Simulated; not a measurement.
# Cu2GaPdS4, r2SCAN +U: a self-consistent calculation at fixed positions

Program: an electronic-structure code (development build), plane waves with its own PAW datasets. The cell is a known structure type with other elements put in, at an estimated volume. It was generated, and needn't be a real material.

## Input

Lengths are in Å, energies in eV and positions fractional. Keys for the starting density, mixing and convergence are left out.

```yaml
crystal:
  lattice:
    - [0.0, 5.40403612, 0.0]
    - [5.40403612, 0.0, 0.0]
    - [2.70201856, 2.70201856, -5.3345535]
  atoms:
    - { symbol: Cu, position: [0.75, 0.25, 0.5] }
    - { symbol: Cu, position: [0.25, 0.75, 0.5] }
    - { symbol: Ga, position: [0.0, 0.0, 0.0] }
    - { symbol: Pd, position: [0.5, 0.5, 0.0] }
    - { symbol: S, position: [0.62745, 0.62745, 0.25288] }
    - { symbol: S, position: [0.37255, 0.88033, 0.74712] }
    - { symbol: S, position: [0.11967, 0.11967, 0.25288] }
    - { symbol: S, position: [0.88033, 0.37255, 0.74712] }
kpoints:
  mp_grid: { grid: [4, 4, 4], shift: [0.0, 0.0, 0.5] }
magnetization:
  spin_polarized: false
scf:
  occupations: { method: fermi_dirac }
  lower_state_search: "off"
hamiltonian:
  pseudopotentials: { kind: paw }
  xc: r2scan
  hubbard:
    projectors: all-electron-ortho-atomic
    sites: [{ species: Cu, l: d, u_eff: 3.43 }]
basis:
  ecutwfc: 500
```

## Result

- Free energy: -27664.1675 eV per cell, -3458.0209 eV per atom (its zero depends on the PAW datasets)
- Energy extrapolated to zero smearing: -27664.0714 eV per cell
- Valence electrons: 93
- k-points at the start of the run: 11
- Spin: not polarised

Electrons near each atom are the smooth valence density's integral over a sphere (radii in Å: Cu 1.40, Ga 1.40, Pd 1.40, S 1.32). The spheres may overlap, only waves up to 11 Å⁻¹ are summed, and the values aren't ionic charges.

| Atom | Electrons |
|---|---|
| Cu 1 | 18.71 |
| Cu 2 | 18.71 |
| Ga 3 | 12.27 |
| Pd 4 | 17.39 |
| S 5 | 5.42 |
| S 6 | 5.42 |
| S 7 | 5.42 |
| S 8 | 5.42 |

Eigenvalues of the Hubbard occupation matrices (for one spin):

- Cu 1 3d: 0.96 0.97 0.97 0.99 0.99
- Cu 2 3d: 0.96 0.97 0.97 0.99 0.99

Long-wave Fourier components of the smooth valence density, as its integral over the cell times exp(-iG·r), in electrons:

| h k l | d, Å | Re | Im |
|---|---|---|---|
| 0 0 1 | 5.335 | -8.19 | 0.00 |
| 0 1 0 | 4.821 | -3.74 | 0.00 |
| 1 0 0 | 4.821 | -3.74 | 0.00 |
| 0 1 1 | 4.821 | -3.74 | 0.00 |
| 1 0 1 | 4.821 | -3.74 | 0.00 |
| 1 -1 0 | 3.821 | -8.36 | 0.00 |
| 1 1 1 | 3.821 | -8.36 | 0.00 |
| 1 1 2 | 3.107 | 50.7 | 11.0 |
| 1 -1 1 | 3.107 | 50.7 | -11.0 |
| 1 -1 -1 | 3.107 | 50.7 | 11.0 |
| 1 1 0 | 3.107 | 50.7 | -11.0 |
| 0 1 2 | 2.971 | -2.74 | 0.00 |
| 0 1 -1 | 2.971 | -2.74 | 0.00 |
| 1 0 2 | 2.971 | -2.74 | 0.00 |

This state isn't known to be the ground state.
